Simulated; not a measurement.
# Au4Sb8, a composed functional: a self-consistent calculation at fixed positions

Program: an electronic-structure code (development build), plane waves with its own PAW datasets. The cell matches entry 9016730 of the Crystallography Open Database, at 0.982 times its volume per atom.

## Input

Lengths are in Å, energies in eV and positions fractional. Keys for the starting density, mixing and convergence are left out.

```yaml
crystal:
  lattice:
    - [6.61832933, 0.0, 0.0]
    - [0.0, 6.61832933, 0.0]
    - [0.0, 0.0, 6.61832933]
  atoms:
    - { symbol: Au, position: [0.0, 0.0, 0.0] }
    - { symbol: Au, position: [0.5, 0.0, 0.5] }
    - { symbol: Au, position: [0.5, 0.5, 0.0] }
    - { symbol: Au, position: [0.0, 0.5, 0.5] }
    - { symbol: Sb, position: [0.376, 0.376, 0.376] }
    - { symbol: Sb, position: [0.124, 0.624, 0.876] }
    - { symbol: Sb, position: [0.876, 0.124, 0.624] }
    - { symbol: Sb, position: [0.624, 0.876, 0.124] }
    - { symbol: Sb, position: [0.624, 0.624, 0.624] }
    - { symbol: Sb, position: [0.876, 0.376, 0.124] }
    - { symbol: Sb, position: [0.124, 0.876, 0.376] }
    - { symbol: Sb, position: [0.376, 0.124, 0.876] }
kpoints:
  mp_grid: { grid: [3, 3, 3], shift: [0.0, 0.0, 0.0] }
magnetization:
  spin_polarized: false
scf:
  occupations: { method: fermi_dirac }
  lower_state_search: "off"
hamiltonian:
  pseudopotentials: { kind: paw }
  xc: { exchange: r2scan, correlation: pbe }
basis:
  ecutwfc: 500
```

## Result

- Free energy: -104636.6681 eV per cell, -8719.7223 eV per atom (its zero depends on the PAW datasets)
- Energy extrapolated to zero smearing: -104636.6082 eV per cell
- Valence electrons: 196
- k-points at the start of the run: 4
- Spin: not polarised

Electrons near each atom are the smooth valence density's integral over a sphere (radii in Å: Au 1.40, Sb 1.40). The spheres may overlap, only waves up to 11 Å⁻¹ are summed, and the values aren't ionic charges.

| Atom | Electrons |
|---|---|
| Au 1 | 18.02 |
| Au 2 | 18.02 |
| Au 3 | 18.02 |
| Au 4 | 18.02 |
| Sb 5 | 13.11 |
| Sb 6 | 13.11 |
| Sb 7 | 13.11 |
| Sb 8 | 13.11 |
| Sb 9 | 13.11 |
| Sb 10 | 13.11 |
| Sb 11 | 13.11 |
| Sb 12 | 13.11 |

Long-wave Fourier components of the smooth valence density, as its integral over the cell times exp(-iG·r), in electrons:

| h k l | d, Å | Re | Im |
|---|---|---|---|
| 1 1 1 | 3.821 | 25.5 | 0.00 |
| 1 1 -1 | 3.821 | 25.5 | 0.00 |
| 1 -1 1 | 3.821 | 25.5 | 0.00 |
| 1 -1 -1 | 3.821 | 25.5 | 0.00 |
| 0 0 2 | 3.309 | 51.7 | 0.00 |
| 0 2 0 | 3.309 | 51.7 | 0.00 |
| 2 0 0 | 3.309 | 51.7 | 0.00 |
| 0 2 1 | 2.960 | 49.1 | 0.00 |
| 0 2 -1 | 2.960 | -49.1 | 0.00 |
| 1 0 2 | 2.960 | 49.1 | 0.00 |
| 1 0 -2 | 2.960 | -49.1 | 0.00 |
| 2 1 0 | 2.960 | 49.1 | 0.00 |
| 2 -1 0 | 2.960 | -49.1 | 0.00 |
| 1 1 2 | 2.702 | -32.3 | 0.00 |

This state isn't known to be the ground state.
